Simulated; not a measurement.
# Ta8Al2C6, r2SCAN: a self-consistent calculation at fixed positions

Program: an electronic-structure code (development build), plane waves with its own PAW datasets. The cell is disordered. It was generated, and needn't be a real material.

## Input

Lengths are in Å, energies in eV and positions fractional. Keys for the starting density, mixing and convergence are left out.

```yaml
crystal:
  lattice:
    - [6.221165, -0.122528, 0.281748]
    - [-1.163078, 5.100081, -0.484797]
    - [0.417182, -0.015597, 6.703055]
  atoms:
    - { symbol: Ta, position: [0.615063, 0.254655, 0.408959] }
    - { symbol: Ta, position: [0.442955, 0.521761, 0.155077] }
    - { symbol: Ta, position: [0.02194, 0.131442, 0.292438] }
    - { symbol: Ta, position: [0.800494, 0.757003, 0.881894] }
    - { symbol: Ta, position: [0.229736, 0.847617, 0.996596] }
    - { symbol: Ta, position: [0.202768, 0.296966, 0.829534] }
    - { symbol: Ta, position: [0.774623, 0.266427, 0.007548] }
    - { symbol: Ta, position: [0.007048, 0.63523, 0.351896] }
    - { symbol: Al, position: [0.899909, 0.38813, 0.656451] }
    - { symbol: Al, position: [0.24047, 0.686162, 0.636242] }
    - { symbol: C, position: [0.569454, 0.402271, 0.745769] }
    - { symbol: C, position: [0.231497, 0.027171, 0.552869] }
    - { symbol: C, position: [0.879079, 0.931356, 0.586735] }
    - { symbol: C, position: [0.319216, 0.950911, 0.312558] }
    - { symbol: C, position: [0.673401, 0.651671, 0.578511] }
    - { symbol: C, position: [0.56248, 0.917548, 0.606418] }
kpoints:
  mp_grid: { grid: [3, 4, 3], shift: [0.0, 0.5, 0.0] }
magnetization:
  spin_polarized: false
scf:
  occupations: { method: fermi_dirac }
  lower_state_search: "off"
hamiltonian:
  pseudopotentials: { kind: paw }
  xc: r2scan
basis:
  ecutwfc: 500
```

## Result

- Free energy: -82126.8244 eV per cell, -5132.9265 eV per atom (its zero depends on the PAW datasets)
- Energy extrapolated to zero smearing: -82126.6767 eV per cell
- Valence electrons: 134
- k-points at the start of the run: 18
- Spin: not polarised

Electrons near each atom are the smooth valence density's integral over a sphere (radii in Å: Ta 1.40, Al 1.40, C 1.06). The spheres may overlap, only waves up to 11 Å⁻¹ are summed, and the values aren't ionic charges.

| Atom | Electrons |
|---|---|
| Ta 1 | 11.65 |
| Ta 2 | 11.27 |
| Ta 3 | 11.55 |
| Ta 4 | 11.62 |
| Ta 5 | 11.48 |
| Ta 6 | 11.57 |
| Ta 7 | 11.48 |
| Ta 8 | 11.76 |
| Al 9 | 3.35 |
| Al 10 | 3.17 |
| C 11 | 3.87 |
| C 12 | 3.86 |
| C 13 | 3.85 |
| C 14 | 3.94 |
| C 15 | 4.07 |
| C 16 | 3.72 |

Long-wave Fourier components of the smooth valence density, as the integral over the cell of the density times exp(-iG·r), in electrons:

| h k l | d, Å | Re | Im |
|---|---|---|---|
| 0 0 1 | 6.653 | 6.76 | -7.27 |
| 1 0 0 | 6.019 | 8.23 | 2.08 |
| 0 1 0 | 5.076 | -2.28 | -5.24 |
| 1 0 1 | 4.662 | -3.92 | -7.96 |
| 1 -1 0 | 4.428 | 4.82 | -11.0 |
| 1 0 -1 | 4.288 | 4.13 | -2.07 |
| 0 1 -1 | 4.212 | -1.19 | 1.09 |
| 1 -1 1 | 3.941 | 0.29 | 16.9 |
| 0 1 1 | 3.880 | -9.11 | 3.54 |
| 1 1 0 | 3.495 | 11.6 | -1.29 |
| 1 -1 -1 | 3.475 | 5.56 | -4.13 |
| 0 0 2 | 3.327 | 3.52 | 15.6 |
| 1 1 -1 | 3.107 | 8.41 | 12.9 |
| 1 1 1 | 3.082 | 7.61 | -22.1 |

This state isn't known to be the ground state.
